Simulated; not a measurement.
# C2H6, revPBE: a self-consistent calculation at fixed positions

Program: an electronic-structure code (development build), plane waves with its own PAW datasets. The system is an isolated atom, molecule or cluster in a periodic box.

## Input

Lengths are in Å, energies in eV and positions fractional. Keys for the starting density, mixing and convergence are left out.

```yaml
crystal:
  lattice:
    - [13.623022, 0.0, 0.0]
    - [0.0, 14.256945, 0.0]
    - [0.0, 0.0, 14.558229]
  atoms:
    - { symbol: C, position: [0.48996507, 0.535459708, 0.535080358] }
    - { symbol: C, position: [0.505159943, 0.477198047, 0.452228712] }
    - { symbol: H, position: [0.472414885, 0.480699325, 0.596710269] }
    - { symbol: H, position: [0.430975184, 0.58818779, 0.528448893] }
    - { symbol: H, position: [0.569024816, 0.565053027, 0.548640636] }
    - { symbol: H, position: [0.548558874, 0.520174234, 0.403289731] }
    - { symbol: H, position: [0.540747157, 0.41181221, 0.466542881] }
    - { symbol: H, position: [0.432617845, 0.464935248, 0.420684765] }
kpoints:
  mp_grid: { grid: [1, 1, 1], shift: [0.0, 0.0, 0.0] }
magnetization:
  spin_polarized: false
scf:
  occupations: { method: fermi_dirac }
  lower_state_search: "off"
hamiltonian:
  pseudopotentials: { kind: paw }
  xc: revpbe
basis:
  ecutwfc: 420
```

## Result

- Free energy: -601.0001 eV per cell, -75.1250 eV per atom (its zero depends on the PAW datasets)
- Energy extrapolated to zero smearing: -601.0001 eV per cell
- Valence electrons: 14
- k-points at the start of the run: 1
- Spin: not polarised

Electrons near each atom are the smooth valence density's integral over a sphere (radii in Å: C 1.06, H 0.66). The spheres may overlap, only waves up to 11 Å⁻¹ are summed, and the values aren't ionic charges.

| Atom | Electrons |
|---|---|
| C 1 | 4.47 |
| C 2 | 4.69 |
| H 3 | 0.76 |
| H 4 | 0.86 |
| H 5 | 0.79 |
| H 6 | 0.86 |
| H 7 | 0.91 |
| H 8 | 0.87 |

Long-wave Fourier components of the smooth valence density, as its integral over the cell times exp(-iG·r), in electrons:

| h k l | d, Å | Re | Im |
|---|---|---|---|
| 0 0 1 | 14.558 | -12.9 | -0.49 |
| 0 1 0 | 14.257 | -13.2 | 0.49 |
| 1 0 0 | 13.623 | -13.3 | -0.15 |
| 0 1 1 | 10.186 | 11.4 | 0.01 |
| 0 1 -1 | 10.186 | 12.7 | -0.99 |
| 1 0 1 | 9.947 | 12.4 | 0.60 |
| 1 0 -1 | 9.947 | 12.1 | -0.33 |
| 1 1 0 | 9.849 | 12.6 | -0.29 |
| 1 -1 0 | 9.849 | 12.4 | 0.57 |
| 1 1 1 | 8.158 | -11.2 | -0.15 |
| 1 1 -1 | 8.158 | -12.1 | 0.76 |
| 1 -1 1 | 8.158 | -12.1 | -1.05 |
| 1 -1 -1 | 8.158 | -10.6 | -0.07 |
| 0 0 2 | 7.279 | 9.89 | 0.80 |

This state isn't known to be the ground state.
